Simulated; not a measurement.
# Pb4I4F4, PBE: a self-consistent calculation at fixed positions

Program: an electronic-structure code (development build), plane waves with its own PAW datasets. The cell is strained, with displaced atoms. It was generated, and needn't be a real material.

## Input

Lengths are in Å, energies in eV and positions fractional. Keys for the starting density, mixing and convergence are left out.

```yaml
crystal:
  lattice:
    - [8.564989, 0.037052, 0.018383]
    - [0.018526, 4.281555, -0.02659]
    - [0.019088, -0.05522, 8.774256]
  atoms:
    - { symbol: Pb, position: [0.089362, 0.233042, 0.142786] }
    - { symbol: Pb, position: [0.647052, 0.246468, 0.147752] }
    - { symbol: Pb, position: [0.373438, 0.685164, 0.808563] }
    - { symbol: Pb, position: [0.871375, 0.752412, 0.847702] }
    - { symbol: I, position: [0.117552, 0.29364, 0.672385] }
    - { symbol: I, position: [0.613032, 0.250993, 0.675518] }
    - { symbol: I, position: [0.349483, 0.765553, 0.356997] }
    - { symbol: I, position: [0.865599, 0.722932, 0.305909] }
    - { symbol: F, position: [0.4122, 0.313066, 0.999108] }
    - { symbol: F, position: [0.887066, 0.215383, 0.009162] }
    - { symbol: F, position: [0.108069, 0.727965, 0.015212] }
    - { symbol: F, position: [0.601816, 0.728041, 0.998447] }
kpoints:
  mp_grid: { grid: [2, 4, 2], shift: [0.5, 0.0, 0.5] }
magnetization:
  spin_polarized: false
scf:
  occupations: { method: fermi_dirac }
  lower_state_search: "off"
hamiltonian:
  pseudopotentials: { kind: paw }
  xc: pbe
basis:
  ecutwfc: 420
```

## Result

- Free energy: -80915.6443 eV per cell, -6742.9704 eV per atom (its zero depends on the PAW datasets)
- Energy extrapolated to zero smearing: -80915.6440 eV per cell
- Valence electrons: 152
- k-points at the start of the run: 8
- Spin: not polarised

Electrons near each atom are the smooth valence density's integral over a sphere (radii in Å: Pb 1.40, I 1.40, F 0.96). The spheres may overlap, only waves up to 11 Å⁻¹ are summed, and the values aren't ionic charges.

| Atom | Electrons |
|---|---|
| Pb 1 | 11.91 |
| Pb 2 | 11.80 |
| Pb 3 | 11.83 |
| Pb 4 | 11.77 |
| I 5 | 15.11 |
| I 6 | 15.11 |
| I 7 | 15.08 |
| I 8 | 15.15 |
| F 9 | 6.67 |
| F 10 | 6.76 |
| F 11 | 6.68 |
| F 12 | 6.66 |

Long-wave Fourier components of the smooth valence density, as its integral over the cell times exp(-iG·r), in electrons:

| h k l | d, Å | Re | Im |
|---|---|---|---|
| 0 0 1 | 8.774 | 24.7 | 1.94 |
| 1 0 0 | 8.565 | 2.93 | 2.61 |
| 1 0 1 | 6.142 | 9.07 | 1.44 |
| 1 0 -1 | 6.115 | 0.33 | 14.9 |
| 0 0 2 | 4.387 | -18.8 | -4.99 |
| 2 0 0 | 4.282 | 5.33 | 0.44 |
| 0 1 0 | 4.281 | -9.78 | 0.12 |
| 1 0 2 | 3.912 | 0.88 | -6.64 |
| 1 0 -2 | 3.897 | -6.17 | 1.41 |
| 0 1 -1 | 3.867 | -14.1 | 3.12 |
| 2 0 1 | 3.855 | 21.1 | 2.80 |
| 1 1 0 | 3.843 | 5.68 | 3.89 |
| 2 0 -1 | 3.842 | -3.26 | -7.75 |
| 0 1 1 | 3.829 | 10.7 | -9.23 |

This state isn't known to be the ground state.
